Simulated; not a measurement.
# S6Ag2Cl2Sb4, r2SCAN: a self-consistent calculation at fixed positions

Program: an electronic-structure code (development build), plane waves with its own PAW datasets. The cell is a known structure type with other elements put in, then strained and with its atoms displaced. It was generated, and needn't be a real material.

## Input

Lengths are in Å, energies in eV and positions fractional. Keys for the starting density, mixing and convergence are left out.

```yaml
crystal:
  lattice:
    - [7.663132, 0.022764, -0.03177]
    - [0.011724, 3.956572, -0.020592]
    - [-2.479877, -0.061531, 10.398113]
  atoms:
    - { symbol: S, position: [0.028406, 0.237413, 0.145952] }
    - { symbol: S, position: [0.968405, 0.762794, 0.852311] }
    - { symbol: Ag, position: [0.072638, 0.222959, 0.402792] }
    - { symbol: Ag, position: [0.931579, 0.781545, 0.593781] }
    - { symbol: S, position: [0.656848, 0.21153, 0.567494] }
    - { symbol: S, position: [0.320833, 0.764727, 0.414291] }
    - { symbol: S, position: [0.178802, 0.271779, 0.646762] }
    - { symbol: S, position: [0.809118, 0.745629, 0.353866] }
    - { symbol: Cl, position: [0.581146, 0.204358, 0.889491] }
    - { symbol: Cl, position: [0.390231, 0.761138, 0.088593] }
    - { symbol: Sb, position: [0.538106, 0.251217, 0.351196] }
    - { symbol: Sb, position: [0.490502, 0.724283, 0.652174] }
    - { symbol: Sb, position: [0.176781, 0.268973, 0.935583] }
    - { symbol: Sb, position: [0.8236, 0.70742, 0.063646] }
kpoints:
  mp_grid: { grid: [3, 5, 2], shift: [0.5, 0.5, 0.5] }
magnetization:
  spin_polarized: false
scf:
  occupations: { method: fermi_dirac }
  lower_state_search: "off"
hamiltonian:
  pseudopotentials: { kind: paw }
  xc: r2scan
basis:
  ecutwfc: 500
```

## Result

- Free energy: -48810.5762 eV per cell, -3486.4697 eV per atom (its zero depends on the PAW datasets)
- Energy extrapolated to zero smearing: -48810.5736 eV per cell
- Valence electrons: 148
- k-points at the start of the run: 15
- Spin: not polarised

Electrons near each atom are the smooth valence density's integral over a sphere (radii in Å: S 1.32, Ag 1.40, Cl 1.28, Sb 1.40). The spheres may overlap, only waves up to 11 Å⁻¹ are summed, and the values aren't ionic charges.

| Atom | Electrons |
|---|---|
| S 1 | 5.35 |
| S 2 | 5.34 |
| Ag 3 | 18.01 |
| Ag 4 | 18.02 |
| S 5 | 5.53 |
| S 6 | 5.33 |
| S 7 | 5.23 |
| S 8 | 5.27 |
| Cl 9 | 6.19 |
| Cl 10 | 6.20 |
| Sb 11 | 13.00 |
| Sb 12 | 12.84 |
| Sb 13 | 12.84 |
| Sb 14 | 12.85 |

Long-wave Fourier components of the smooth valence density, as its integral over the cell times exp(-iG·r), in electrons:

| h k l | d, Å | Re | Im |
|---|---|---|---|
| 0 0 1 | 10.387 | -19.9 | 0.13 |
| 1 0 0 | 7.447 | 16.3 | 0.84 |
| 1 0 -1 | 6.868 | -2.07 | -0.89 |
| 1 0 1 | 5.471 | 0.67 | -3.03 |
| 0 0 2 | 5.194 | 24.6 | 1.62 |
| 1 0 -2 | 4.828 | 0.91 | -0.03 |
| 0 1 0 | 3.956 | 2.47 | -0.20 |
| 1 0 2 | 3.854 | 30.0 | -1.60 |
| 2 0 -1 | 3.801 | -23.9 | 1.06 |
| 2 0 0 | 3.723 | 26.4 | -4.06 |
| 0 1 -1 | 3.710 | 10.2 | 0.46 |
| 0 1 1 | 3.684 | -22.2 | 0.45 |
| 1 1 0 | 3.499 | -20.0 | 0.29 |
| 1 -1 0 | 3.489 | 26.0 | -0.25 |

This state isn't known to be the ground state.
